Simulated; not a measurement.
# Sn4Se3, r2SCAN: a self-consistent calculation at fixed positions

Program: an electronic-structure code (development build), plane waves with its own PAW datasets. The cell is a crystal's, with a point defect. It was generated, and needn't be a real material.

## Input

Lengths are in Å, energies in eV and positions fractional. Keys for the starting density, mixing and convergence are left out.

```yaml
crystal:
  lattice:
    - [4.657773, 0.019415, 0.022693]
    - [0.050366, 11.795893, -0.125276]
    - [0.02132, -0.045368, 4.306117]
  atoms:
    - { symbol: Sn, position: [0.087754, 0.117148, 0.252371] }
    - { symbol: Sn, position: [0.901672, 0.882967, 0.78926] }
    - { symbol: Sn, position: [0.608642, 0.385362, 0.724382] }
    - { symbol: Sn, position: [0.423433, 0.623654, 0.241292] }
    - { symbol: Se, position: [0.520124, 0.154067, 0.77209] }
    - { symbol: Se, position: [0.976013, 0.640225, 0.761291] }
    - { symbol: Se, position: [0.017322, 0.359103, 0.242266] }
kpoints:
  mp_grid: { grid: [4, 2, 4], shift: [0.0, 0.0, 0.5] }
magnetization:
  spin_polarized: false
scf:
  occupations: { method: fermi_dirac }
  lower_state_search: "off"
hamiltonian:
  pseudopotentials: { kind: paw }
  xc: r2scan
basis:
  ecutwfc: 500
```

## Result

- Free energy: -40589.3906 eV per cell, -5798.4844 eV per atom (its zero depends on the PAW datasets)
- Energy extrapolated to zero smearing: -40589.3534 eV per cell
- Valence electrons: 104
- k-points at the start of the run: 16
- Spin: not polarised

Electrons near each atom are the smooth valence density's integral over a sphere (radii in Å: Sn 1.40, Se 1.40). The spheres may overlap, only waves up to 11 Å⁻¹ are summed, and the values aren't ionic charges.

| Atom | Electrons |
|---|---|
| Sn 1 | 11.94 |
| Sn 2 | 11.93 |
| Sn 3 | 12.00 |
| Sn 4 | 11.91 |
| Se 5 | 14.93 |
| Se 6 | 14.89 |
| Se 7 | 14.93 |

Long-wave Fourier components of the smooth valence density, as its integral over the cell times exp(-iG·r), in electrons:

| h k l | d, Å | Re | Im |
|---|---|---|---|
| 0 1 0 | 11.794 | -10.7 | -12.3 |
| 0 2 0 | 5.897 | -6.59 | -13.4 |
| 1 0 0 | 4.657 | 13.4 | 4.68 |
| 1 1 0 | 4.345 | 0.20 | 8.82 |
| 1 -1 0 | 4.319 | 2.74 | -9.70 |
| 0 0 1 | 4.305 | 4.64 | 12.5 |
| 0 1 -1 | 4.072 | 11.5 | -4.65 |
| 0 1 1 | 4.017 | -6.43 | 8.44 |
| 0 3 0 | 3.931 | 10.5 | -3.85 |
| 1 2 0 | 3.670 | -15.9 | 12.2 |
| 1 -2 0 | 3.640 | 15.9 | -11.9 |
| 0 2 -1 | 3.513 | 0.48 | 1.70 |
| 0 2 1 | 3.442 | -2.05 | -4.47 |
| 1 0 1 | 3.177 | -20.6 | -10.3 |

This state isn't known to be the ground state.
